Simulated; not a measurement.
# B6Si, a composed functional: a self-consistent calculation at fixed positions

Program: an electronic-structure code (development build), plane waves with its own PAW datasets. The cell is a crystal's, with a point defect. It was generated, and needn't be a real material.

## Input

Lengths are in Å, energies in eV and positions fractional. Keys for the starting density, mixing and convergence are left out.

```yaml
crystal:
  lattice:
    - [4.172353, 0.018963, -0.017211]
    - [0.018963, 4.041468, -0.052417]
    - [-0.017211, -0.052417, 4.136073]
  atoms:
    - { symbol: B, position: [0.208878, 0.497751, 0.49906] }
    - { symbol: B, position: [0.508438, 0.212659, 0.49387] }
    - { symbol: Si, position: [0.78541, 0.493315, 0.496838] }
    - { symbol: B, position: [0.493588, 0.77968, 0.487602] }
    - { symbol: B, position: [0.488433, 0.4903, 0.20557] }
    - { symbol: B, position: [0.497796, 0.502794, 0.787966] }
    - { symbol: B, position: [0.00032, 0.004639, 0.998174] }
kpoints:
  mp_grid: { grid: [4, 5, 4], shift: [0.0, 0.0, 0.5] }
magnetization:
  spin_polarized: false
scf:
  occupations: { method: fermi_dirac }
  lower_state_search: "off"
hamiltonian:
  pseudopotentials: { kind: paw }
  xc: { exchange: { rpbe: 0.26, pbe: 0.74 }, correlation: pbe }
basis:
  ecutwfc: 420
```

## Result

- Free energy: -1562.6407 eV per cell, -223.2344 eV per atom (its zero depends on the PAW datasets)
- Energy extrapolated to zero smearing: -1562.6376 eV per cell
- Valence electrons: 22
- k-points at the start of the run: 40
- Spin: not polarised

Electrons near each atom are the smooth valence density's integral over a sphere (radii in Å: B 1.15, Si 1.40). The spheres may overlap, only waves up to 11 Å⁻¹ are summed, and the values aren't ionic charges.

| Atom | Electrons |
|---|---|
| B 1 | 3.87 |
| B 2 | 3.97 |
| Si 3 | 5.93 |
| B 4 | 3.96 |
| B 5 | 3.90 |
| B 6 | 3.84 |
| B 7 | 1.83 |

Long-wave Fourier components of the smooth valence density, as its integral over the cell times exp(-iG·r), in electrons:

| h k l | d, Å | Re | Im |
|---|---|---|---|
| 1 0 0 | 4.172 | -5.64 | -0.06 |
| 0 0 1 | 4.135 | -5.53 | -0.25 |
| 0 1 0 | 4.040 | -5.55 | -0.23 |
| 1 0 -1 | 2.949 | 2.74 | 0.05 |
| 0 1 -1 | 2.928 | 2.35 | 0.02 |
| 1 0 1 | 2.925 | 2.58 | 0.39 |
| 1 1 0 | 2.916 | 2.86 | 0.42 |
| 1 -1 0 | 2.889 | 2.54 | 0.41 |
| 0 1 1 | 2.854 | 2.12 | 0.01 |
| 1 1 -1 | 2.410 | 1.69 | -0.41 |
| 1 -1 1 | 2.383 | 1.95 | -0.35 |
| 1 1 1 | 2.356 | 1.72 | -0.35 |
| 1 -1 -1 | 2.354 | 1.83 | -0.43 |
| 2 0 0 | 2.086 | 2.36 | -0.64 |

This state isn't known to be the ground state.
